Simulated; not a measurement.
# I5Cs2Pt, PBE: a self-consistent calculation at fixed positions

Program: an electronic-structure code (development build), plane waves with its own PAW datasets. The cell is a crystal's, with a point defect. It was generated, and needn't be a real material.

## Input

Lengths are in Å, energies in eV and positions fractional. Keys for the starting density, mixing and convergence are left out.

```yaml
crystal:
  lattice:
    - [-0.005887, 5.681462, 5.649333]
    - [5.588455, -0.013579, 5.657025]
    - [5.615131, 5.71583, -0.040256]
  atoms:
    - { symbol: I, position: [0.785973, 0.727087, 0.256978] }
    - { symbol: I, position: [0.777401, 0.21921, 0.230956] }
    - { symbol: I, position: [0.208761, 0.759528, 0.76475] }
    - { symbol: I, position: [0.216403, 0.758894, 0.221423] }
    - { symbol: I, position: [0.756466, 0.273905, 0.71284] }
    - { symbol: Cs, position: [0.270405, 0.245049, 0.236161] }
    - { symbol: Cs, position: [0.743356, 0.714573, 0.77047] }
    - { symbol: Pt, position: [0.003045, 0.024416, 0.026531] }
kpoints:
  mp_grid: { grid: [3, 3, 3], shift: [0.5, 0.0, 0.5] }
magnetization:
  spin_polarized: false
scf:
  occupations: { method: fermi_dirac }
  lower_state_search: "off"
hamiltonian:
  pseudopotentials: { kind: paw }
  xc: pbe
basis:
  ecutwfc: 420
```

## Result

- Free energy: -61433.1652 eV per cell, -7679.1456 eV per atom (its zero depends on the PAW datasets)
- Energy extrapolated to zero smearing: -61433.0992 eV per cell
- Valence electrons: 121
- k-points at the start of the run: 14
- Spin: not polarised

Electrons near each atom are the smooth valence density's integral over a sphere (radii in Å: I 1.40, Cs 1.40, Pt 1.40). The spheres may overlap, only waves up to 11 Å⁻¹ are summed, and the values aren't ionic charges.

| Atom | Electrons |
|---|---|
| I 1 | 15.04 |
| I 2 | 15.39 |
| I 3 | 15.06 |
| I 4 | 15.24 |
| I 5 | 15.05 |
| Cs 6 | 6.68 |
| Cs 7 | 6.68 |
| Pt 8 | 17.25 |

Long-wave Fourier components of the smooth valence density, as its integral over the cell times exp(-iG·r), in electrons:

| h k l | d, Å | Re | Im |
|---|---|---|---|
| 0 0 1 | 6.575 | 19.0 | -17.7 |
| 0 1 0 | 6.534 | 14.7 | 12.7 |
| 1 0 0 | 6.523 | 28.4 | 15.1 |
| 1 1 1 | 6.513 | 22.7 | 10.8 |
| 1 0 1 | 5.705 | 17.5 | -12.6 |
| 1 1 0 | 5.673 | 45.5 | 0.08 |
| 0 1 1 | 5.605 | 17.0 | -4.04 |
| 0 1 -1 | 4.040 | 11.3 | 8.13 |
| 2 1 1 | 4.006 | 10.9 | -2.68 |
| 1 1 2 | 4.005 | -14.1 | -21.1 |
| 1 0 -1 | 3.999 | 10.8 | 0.34 |
| 1 -1 0 | 3.991 | -13.9 | -8.33 |
| 1 2 1 | 3.976 | 8.28 | -7.45 |
| 1 0 2 | 3.446 | 5.46 | -15.6 |

This state isn't known to be the ground state.
